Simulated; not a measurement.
# K2Cu2Zr2S6, a composed functional: a self-consistent calculation at fixed positions

Program: an electronic-structure code (development build), plane waves with its own PAW datasets. The cell is a known structure type with other elements put in, at an estimated volume. It was generated, and needn't be a real material.

## Input

Lengths are in Å, energies in eV and positions fractional. Keys for the starting density, mixing and convergence are left out.

```yaml
crystal:
  lattice:
    - [3.8858, 0.0, 0.0]
    - [1.9429, -6.798385, 0.0]
    - [0.0, 0.0, -10.038187]
  atoms:
    - { symbol: K, position: [0.7428, 0.5144, 0.75] }
    - { symbol: K, position: [0.2572, 0.4856, 0.25] }
    - { symbol: Cu, position: [0.46573, 0.06854, 0.75] }
    - { symbol: Cu, position: [0.53427, 0.93146, 0.25] }
    - { symbol: Zr, position: [0.0, 0.0, 0.0] }
    - { symbol: Zr, position: [0.0, 0.0, 0.5] }
    - { symbol: S, position: [0.06312, 0.87376, 0.75] }
    - { symbol: S, position: [0.93688, 0.12624, 0.25] }
    - { symbol: S, position: [0.37473, 0.25054, 0.93989] }
    - { symbol: S, position: [0.62527, 0.74946, 0.43989] }
    - { symbol: S, position: [0.62527, 0.74946, 0.06011] }
    - { symbol: S, position: [0.37473, 0.25054, 0.56011] }
kpoints:
  mp_grid: { grid: [5, 3, 2], shift: [0.0, 0.0, 0.0] }
magnetization:
  spin_polarized: false
scf:
  occupations: { method: fermi_dirac, width: 0.015 }
  lower_state_search: "off"
hamiltonian:
  pseudopotentials: { kind: paw }
  xc: { exchange: pbe, correlation: lyp }
basis:
  ecutwfc: 420
```

## Result

- Free energy: -30128.4376 eV per cell, -2510.7031 eV per atom (its zero depends on the PAW datasets)
- Energy extrapolated to zero smearing: -30128.4376 eV per cell
- Valence electrons: 116
- k-points at the start of the run: 16
- Spin: not polarised

Electrons near each atom are the smooth valence density's integral over a sphere (radii in Å: K 1.40, Cu 1.40, Zr 1.40, S 1.32). The spheres may overlap, only waves up to 11 Å⁻¹ are summed, and the values aren't ionic charges.

| Atom | Electrons |
|---|---|
| K 1 | 7.84 |
| K 2 | 7.84 |
| Cu 3 | 18.84 |
| Cu 4 | 18.84 |
| Zr 5 | 9.87 |
| Zr 6 | 9.87 |
| S 7 | 5.50 |
| S 8 | 5.50 |
| S 9 | 5.42 |
| S 10 | 5.42 |
| S 11 | 5.42 |
| S 12 | 5.42 |

Long-wave Fourier components of the smooth valence density, as its integral over the cell times exp(-iG·r), in electrons:

| h k l | d, Å | Re | Im |
|---|---|---|---|
| 0 1 0 | 6.798 | 44.3 | 0.00 |
| 0 1 1 | 5.629 | 13.5 | 0.00 |
| 0 1 -1 | 5.629 | -13.5 | 0.00 |
| 0 0 2 | 5.019 | -26.2 | 0.00 |
| 0 1 2 | 4.038 | -7.14 | 0.00 |
| 0 1 -2 | 4.038 | -7.14 | 0.00 |
| 1 0 0 | 3.736 | -20.7 | 0.00 |
| 1 1 0 | 3.736 | -20.7 | 0.00 |
| 1 0 1 | 3.502 | 1.33 | 0.00 |
| 1 0 -1 | 3.502 | -1.33 | 0.00 |
| 1 1 1 | 3.502 | -1.33 | 0.00 |
| 1 1 -1 | 3.502 | 1.33 | 0.00 |
| 0 2 0 | 3.399 | 31.2 | 0.00 |
| 0 2 1 | 3.220 | 18.7 | 0.00 |

This state isn't known to be the ground state.
